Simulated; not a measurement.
# CuYbO2, a composed functional: a self-consistent calculation at fixed positions

Program: an electronic-structure code (development build), plane waves with its own PAW datasets. The cell is a known structure type with other elements put in, then strained and with its atoms displaced. It was generated, and needn't be a real material.

## Input

Lengths are in Å, energies in eV and positions fractional. Keys for the starting density, mixing and convergence are left out.

```yaml
crystal:
  lattice:
    - [3.262501, -0.015761, -0.014203]
    - [-1.6449, 2.804703, 0.001355]
    - [-1.661374, 0.928204, 5.782864]
  atoms:
    - { symbol: Cu, position: [0.9826, 0.977071, 0.00302] }
    - { symbol: Yb, position: [0.45949, 0.478188, 0.513475] }
    - { symbol: O, position: [0.102815, 0.881635, 0.342836] }
    - { symbol: O, position: [0.861422, 0.053372, 0.664951] }
kpoints:
  mp_grid: { grid: [6, 6, 3], shift: [0.0, 0.0, 0.0] }
magnetization:
  spin_polarized: false
scf:
  occupations: { method: fermi_dirac }
  lower_state_search: standard
hamiltonian:
  pseudopotentials: { kind: paw }
  xc: { exchange: r2scan, correlation: pbesol }
basis:
  ecutwfc: 500
```

## Result

- Free energy: -21595.7575 eV per cell, -5398.9394 eV per atom (its zero depends on the PAW datasets)
- Energy extrapolated to zero smearing: -21595.6642 eV per cell
- Valence electrons: 55
- k-points at the start of the run: 56
- Spin: not polarised

Electrons near each atom are the smooth valence density's integral over a sphere (radii in Å: Cu 1.40, Yb 1.40, O 0.95). The spheres may overlap, only waves up to 11 Å⁻¹ are summed, and the values aren't ionic charges.

| Atom | Electrons |
|---|---|
| Cu 1 | 18.52 |
| Yb 2 | 22.81 |
| O 3 | 5.85 |
| O 4 | 5.91 |

Long-wave Fourier components of the smooth valence density, as its integral over the cell times exp(-iG·r), in electrons:

| h k l | d, Å | Re | Im |
|---|---|---|---|
| 0 0 1 | 5.777 | -9.60 | 1.58 |
| 0 0 2 | 2.889 | 26.3 | -3.06 |
| 1 -1 -1 | 2.796 | 4.56 | -3.77 |
| 1 0 0 | 2.766 | 5.07 | -1.68 |
| 0 1 0 | 2.763 | 5.69 | 1.37 |
| 1 -1 0 | 2.686 | 31.2 | 1.09 |
| 1 0 -1 | 2.677 | 29.7 | 7.04 |
| 0 1 1 | 2.658 | 28.6 | 2.49 |
| 1 -1 -2 | 2.376 | 18.8 | 4.29 |
| 0 1 -1 | 2.354 | 19.6 | 3.61 |
| 1 0 1 | 2.345 | 19.1 | 2.85 |
| 1 0 -2 | 2.192 | -6.12 | -4.58 |
| 1 -1 1 | 2.186 | -7.33 | -0.28 |
| 0 1 2 | 2.172 | -6.42 | 0.81 |

This state isn't known to be the ground state.
